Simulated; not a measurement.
# CoO3Pb, LDA +U: a self-consistent calculation at fixed positions

Program: an electronic-structure code (development build), plane waves with its own PAW datasets. The cell is a known structure type with other elements put in, at an estimated volume. It was generated, and needn't be a real material.

## Input

Lengths are in Å, energies in eV and positions fractional. Keys for the starting density, mixing and convergence are left out.

```yaml
crystal:
  lattice:
    - [3.88777943, 0.0, 0.0]
    - [0.0, 3.88777943, 0.0]
    - [0.0, 0.0, 3.88777943]
  atoms:
    - { symbol: Co, position: [0.0, 0.0, 0.0], spin: 5.0 }
    - { symbol: O, position: [0.5, 0.0, 0.0] }
    - { symbol: O, position: [0.0, 0.5, 0.0] }
    - { symbol: O, position: [0.0, 0.0, 0.5] }
    - { symbol: Pb, position: [0.5, 0.5, 0.5] }
kpoints:
  mp_grid: { grid: [5, 5, 5], shift: [0.5, 0.5, 0.5] }
magnetization:
  spin_polarized: true
scf:
  occupations: { method: gaussian, width: 0.0275 }
hamiltonian:
  pseudopotentials: { kind: paw }
  xc: lda
  hubbard:
    projectors: all-electron-ortho-atomic
    sites: [{ species: Co, l: d, u_eff: 4.23 }]
basis:
  ecutwfc: 420
```

## Result

- Free energy: -18324.7709 eV per cell, -3664.9542 eV per atom (its zero depends on the PAW datasets)
- Energy extrapolated to zero smearing: -18324.7704 eV per cell
- Valence electrons: 49
- k-points at the start of the run: 63 (the crystal's symmetry wasn't imposed)
- Spin: collinear
- Total spin moment of the cell: about 1.8 μB

Electrons near each atom are the smooth valence density's integral over a sphere (radii in Å: Co 1.39, O 0.95, Pb 1.40). The spheres may overlap, only waves up to 11 Å⁻¹ are summed, and the values aren't ionic charges. The spin moments are the program's own, from other spheres that don't overlap.

| Atom | Electrons | Spin moment, μB |
|---|---|---|
| Co 1 | 17.46 | 1.90 |
| O 2 | 5.56 | -0.05 |
| O 3 | 5.56 | -0.05 |
| O 4 | 5.56 | -0.08 |
| Pb 5 | 11.72 | -0.02 |

Eigenvalues of the Hubbard occupation matrices (spin up; spin down):

- Co 1 3d: 0.81 0.82 0.98 0.98 0.99; 0.17 0.26 0.27 0.94 0.94

Long-wave Fourier components of the smooth valence density, as the integral over the cell of the density times exp(-iG·r), in electrons:

| h k l | d, Å | Re | Im |
|---|---|---|---|
| 0 0 1 | 3.888 | 9.59 | 0.00 |
| 0 1 0 | 3.888 | 9.59 | 0.00 |
| 1 0 0 | 3.888 | 9.59 | 0.00 |
| 0 1 1 | 2.749 | 14.3 | 0.00 |
| 0 1 -1 | 2.749 | 14.4 | 0.00 |
| 1 0 1 | 2.749 | 14.3 | 0.00 |
| 1 0 -1 | 2.749 | 14.4 | 0.00 |
| 1 1 0 | 2.749 | 14.4 | 0.00 |
| 1 -1 0 | 2.749 | 14.4 | 0.00 |
| 1 1 1 | 2.245 | -5.11 | 0.00 |
| 1 1 -1 | 2.245 | -5.03 | 0.00 |
| 1 -1 1 | 2.245 | -5.10 | 0.00 |
| 1 -1 -1 | 2.245 | -5.10 | 0.00 |
| 0 0 2 | 1.944 | 21.8 | 0.00 |

This state isn't known to be the ground state.
